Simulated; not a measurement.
# H3S3, a composed functional: a self-consistent calculation at fixed positions

Program: an electronic-structure code (development build), plane waves with its own PAW datasets. The cell is a known structure type with other elements put in, then strained and with its atoms displaced. It was generated, and needn't be a real material.

## Input

Lengths are in Å, energies in eV and positions fractional. Keys for the starting density, mixing and convergence are left out.

```yaml
crystal:
  lattice:
    - [3.377938, -0.110822, -0.034866]
    - [-1.784944, 3.005734, 0.006807]
    - [-0.079957, -0.028138, 7.857056]
  atoms:
    - { symbol: H, position: [0.322669, 0.984744, 0.32773] }
    - { symbol: H, position: [0.000277, 0.294216, 0.666895] }
    - { symbol: H, position: [0.637714, 0.651341, 0.982017] }
    - { symbol: S, position: [0.237812, 0.042574, 0.829349] }
    - { symbol: S, position: [0.014442, 0.225958, 0.159331] }
    - { symbol: S, position: [0.788883, 0.782883, 0.510708] }
kpoints:
  mp_grid: { grid: [6, 6, 3], shift: [0.0, 0.5, 0.5] }
magnetization:
  spin_polarized: false
scf:
  occupations: { method: fermi_dirac }
  lower_state_search: "off"
hamiltonian:
  pseudopotentials: { kind: paw }
  xc: { exchange: r2scan, correlation: pbesol }
basis:
  ecutwfc: 500
```

## Result

- Free energy: -2766.1212 eV per cell, -461.0202 eV per atom (its zero depends on the PAW datasets)
- Energy extrapolated to zero smearing: -2766.0706 eV per cell
- Valence electrons: 21
- k-points at the start of the run: 54
- Spin: not polarised

Electrons near each atom are the smooth valence density's integral over a sphere (radii in Å: H 0.66, S 1.32). The spheres may overlap, only waves up to 11 Å⁻¹ are summed, and the values aren't ionic charges.

| Atom | Electrons |
|---|---|
| H 1 | 0.41 |
| H 2 | 0.45 |
| H 3 | 0.42 |
| S 4 | 4.96 |
| S 5 | 4.90 |
| S 6 | 4.94 |

Long-wave Fourier components of the smooth valence density, as its integral over the cell times exp(-iG·r), in electrons:

| h k l | d, Å | Re | Im |
|---|---|---|---|
| 0 0 1 | 7.856 | 0.12 | 0.62 |
| 0 0 2 | 3.928 | 0.07 | -0.61 |
| 1 -1 0 | 3.013 | 4.12 | 0.11 |
| 0 1 0 | 2.946 | 3.28 | -0.70 |
| 1 0 0 | 2.847 | 3.00 | -0.33 |
| 1 -1 -1 | 2.827 | -3.67 | -0.29 |
| 1 -1 1 | 2.799 | 1.87 | 0.78 |
| 0 1 -1 | 2.765 | 1.24 | -3.82 |
| 0 1 1 | 2.751 | -0.72 | -1.85 |
| 1 0 -1 | 2.696 | -0.81 | -1.45 |
| 1 0 1 | 2.659 | 1.20 | -3.29 |
| 0 0 3 | 2.619 | -4.57 | 0.20 |
| 1 -1 -2 | 2.407 | -1.60 | 0.23 |
| 1 -1 2 | 2.374 | 4.62 | 0.06 |

This state isn't known to be the ground state.
